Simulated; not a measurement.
# Yb2Na2, r2SCAN: a self-consistent calculation at fixed positions

Program: an electronic-structure code (development build), plane waves with its own PAW datasets. The cell is a known structure type with other elements put in, at an estimated volume. It was generated, and needn't be a real material.

## Input

Lengths are in Å, energies in eV and positions fractional. Keys for the starting density, mixing and convergence are left out.

```yaml
crystal:
  lattice:
    - [0.0, 5.51316898, 5.51316898]
    - [2.75658449, 0.0, 2.75658449]
    - [2.75658449, 2.75658449, 0.0]
  atoms:
    - { symbol: Yb, position: [0.25, 0.5, 0.5], spin: 1.0 }
    - { symbol: Yb, position: [0.75, 0.5, 0.5], spin: -1.0 }
    - { symbol: Na, position: [0.0, 0.0, 0.0] }
    - { symbol: Na, position: [0.5, 0.0, 0.0] }
kpoints:
  mp_grid: { grid: [3, 6, 6], shift: [0.5, 0.0, 0.0] }
magnetization:
  spin_polarized: true
scf:
  occupations: { method: fermi_dirac, width: 0.0729 }
hamiltonian:
  pseudopotentials: { kind: paw }
  xc: r2scan
basis:
  ecutwfc: 500
```

## Result

- Free energy: -30583.8920 eV per cell, -7645.9730 eV per atom (its zero depends on the PAW datasets)
- Energy extrapolated to zero smearing: -30583.8386 eV per cell
- Valence electrons: 66
- k-points at the start of the run: 56 (the crystal's symmetry wasn't imposed)
- Spin: collinear, with every site's spin moment under 0.01 μB

Electrons near each atom are the smooth valence density's integral over a sphere (radii in Å: Yb 1.40, Na 1.40). The spheres may overlap, only waves up to 11 Å⁻¹ are summed, and the values aren't ionic charges.

| Atom | Electrons |
|---|---|
| Yb 1 | 22.17 |
| Yb 2 | 22.17 |
| Na 3 | 8.70 |
| Na 4 | 8.70 |

Long-wave Fourier components of the smooth valence density, as its integral over the cell times exp(-iG·r), in electrons:

| h k l | d, Å | Re | Im |
|---|---|---|---|
| 0 0 1 | 3.183 | -20.5 | 0.00 |
| 0 1 0 | 3.183 | -20.5 | 0.00 |
| 2 0 0 | 3.183 | -20.5 | 0.00 |
| 2 1 1 | 3.183 | -20.5 | 0.00 |
| 0 1 1 | 2.757 | 43.6 | 0.00 |
| 2 0 1 | 2.757 | 43.6 | 0.00 |
| 2 1 0 | 2.757 | 43.6 | 0.00 |
| 0 1 -1 | 1.949 | 33.8 | 0.00 |
| 2 0 -1 | 1.949 | 33.8 | 0.00 |
| 2 1 2 | 1.949 | 33.8 | 0.00 |
| 2 2 1 | 1.949 | 33.8 | 0.00 |
| 2 -1 0 | 1.949 | 33.8 | 0.00 |
| 4 1 1 | 1.949 | 33.8 | 0.00 |
| 0 1 2 | 1.662 | -9.90 | 0.00 |

This state isn't known to be the ground state.
